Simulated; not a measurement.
# Ir7RuB4, r2SCAN: a self-consistent calculation at fixed positions

Program: an electronic-structure code (development build), plane waves with its own PAW datasets. The cell is a crystal's, with a point defect. It was generated, and needn't be a real material.

## Input

Lengths are in Å, energies in eV and positions fractional. Keys for the starting density, mixing and convergence are left out.

```yaml
crystal:
  lattice:
    - [5.876378, -0.020604, -0.033065]
    - [-0.01175, 3.373698, -0.015414]
    - [-0.038369, -0.031364, 6.888946]
  atoms:
    - { symbol: Ir, position: [0.030001, 0.271687, 0.195187] }
    - { symbol: Ir, position: [0.496284, 0.702533, 0.671524] }
    - { symbol: Ir, position: [0.536868, 0.231043, 0.303695] }
    - { symbol: Ir, position: [0.997787, 0.72115, 0.812598] }
    - { symbol: Ir, position: [0.170414, 0.205121, 0.580277] }
    - { symbol: Ru, position: [0.328274, 0.749839, 0.051014] }
    - { symbol: Ir, position: [0.636743, 0.234005, 0.93509] }
    - { symbol: Ir, position: [0.829925, 0.789367, 0.454624] }
    - { symbol: B, position: [0.775006, 0.291104, 0.625385] }
    - { symbol: B, position: [0.705764, 0.815487, 0.097395] }
    - { symbol: B, position: [0.271925, 0.22579, 0.879837] }
    - { symbol: B, position: [0.227597, 0.738126, 0.355549] }
kpoints:
  mp_grid: { grid: [3, 5, 3], shift: [0.5, 0.0, 0.0] }
magnetization:
  spin_polarized: false
scf:
  occupations: { method: fermi_dirac }
  lower_state_search: "off"
hamiltonian:
  pseudopotentials: { kind: paw }
  xc: r2scan
basis:
  ecutwfc: 500
```

## Result

- Free energy: -90154.6731 eV per cell, -7512.8894 eV per atom (its zero depends on the PAW datasets)
- Energy extrapolated to zero smearing: -90154.5559 eV per cell
- Valence electrons: 147
- k-points at the start of the run: 23
- Spin: not polarised

Electrons near each atom are the smooth valence density's integral over a sphere (radii in Å: Ir 1.40, Ru 1.40, B 1.15). The spheres may overlap, only waves up to 11 Å⁻¹ are summed, and the values aren't ionic charges.

| Atom | Electrons |
|---|---|
| Ir 1 | 16.14 |
| Ir 2 | 16.37 |
| Ir 3 | 16.23 |
| Ir 4 | 16.30 |
| Ir 5 | 16.57 |
| Ru 6 | 16.01 |
| Ir 7 | 16.81 |
| Ir 8 | 16.67 |
| B 9 | 3.29 |
| B 10 | 3.34 |
| B 11 | 3.34 |
| B 12 | 2.94 |

Long-wave Fourier components of the smooth valence density, as its integral over the cell times exp(-iG·r), in electrons:

| h k l | d, Å | Re | Im |
|---|---|---|---|
| 0 0 1 | 6.888 | -0.96 | 3.44 |
| 1 0 0 | 5.876 | -2.21 | -0.79 |
| 1 0 -1 | 4.495 | -7.86 | -4.39 |
| 1 0 1 | 4.446 | -4.80 | -3.69 |
| 0 0 2 | 3.444 | 0.56 | -3.30 |
| 0 1 0 | 3.373 | 1.87 | -0.85 |
| 0 1 -1 | 3.041 | 15.2 | 1.90 |
| 0 1 1 | 3.019 | -21.3 | -4.92 |
| 1 0 -2 | 2.986 | 17.1 | 1.68 |
| 1 0 2 | 2.957 | -23.5 | 1.18 |
| 2 0 0 | 2.938 | 15.3 | -9.40 |
| 1 -1 0 | 2.935 | 0.42 | -0.85 |
| 1 1 0 | 2.917 | 0.00 | 3.04 |
| 2 0 -1 | 2.713 | -0.76 | -2.75 |

This state isn't known to be the ground state.
